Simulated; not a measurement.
# ScS, PBE: a self-consistent calculation at fixed positions

Program: an electronic-structure code (development build), plane waves with its own PAW datasets. The cell matches entry 1539525 of the Crystallography Open Database, at 0.988 times its volume per atom.

## Input

Lengths are in Å, energies in eV and positions fractional. Keys for the starting density, mixing and convergence are left out.

```yaml
crystal:
  lattice:
    - [0.0, 2.572531, 2.572531]
    - [2.572531, 0.0, 2.572531]
    - [2.572531, 2.572531, 0.0]
  atoms:
    - { symbol: Sc, position: [0.5, 0.5, 0.5] }
    - { symbol: S, position: [0.0, 0.0, 0.0] }
kpoints:
  mp_grid: { grid: [6, 6, 6], shift: [0.0, 0.0, 0.0] }
magnetization:
  spin_polarized: false
scf:
  occupations: { method: cold, width: 0.0417 }
  lower_state_search: "off"
hamiltonian:
  pseudopotentials: { kind: paw }
  xc: pbe
basis:
  ecutwfc: 420
```

## Result

- Free energy: -3041.6404 eV per cell, -1520.8202 eV per atom (its zero depends on the PAW datasets)
- Energy extrapolated to zero smearing: -3041.6401 eV per cell
- Valence electrons: 17
- k-points at the start of the run: 16
- Spin: not polarised

Electrons near each atom are the smooth valence density's integral over a sphere (radii in Å: Sc 1.40, S 1.32). The spheres may overlap, only waves up to 11 Å⁻¹ are summed, and the values aren't ionic charges.

| Atom | Electrons |
|---|---|
| Sc 1 | 9.76 |
| S 2 | 5.59 |

Long-wave Fourier components of the smooth valence density, as its integral over the cell times exp(-iG·r), in electrons:

| h k l | d, Å | Re | Im |
|---|---|---|---|
| 0 0 1 | 2.970 | -3.67 | 0.00 |
| 0 1 0 | 2.970 | -3.67 | 0.00 |
| 1 0 0 | 2.970 | -3.67 | 0.00 |
| 1 1 1 | 2.970 | -3.67 | 0.00 |
| 0 1 1 | 2.572 | 7.43 | 0.00 |
| 1 0 1 | 2.572 | 7.43 | 0.00 |
| 1 1 0 | 2.572 | 7.43 | 0.00 |
| 0 1 -1 | 1.819 | 4.00 | 0.00 |
| 1 0 -1 | 1.819 | 4.00 | 0.00 |
| 1 1 2 | 1.819 | 4.00 | 0.00 |
| 1 2 1 | 1.819 | 4.00 | 0.00 |
| 1 -1 0 | 1.819 | 4.00 | 0.00 |
| 2 1 1 | 1.819 | 4.00 | 0.00 |
| 0 1 2 | 1.551 | -2.59 | 0.00 |

This state isn't known to be the ground state.
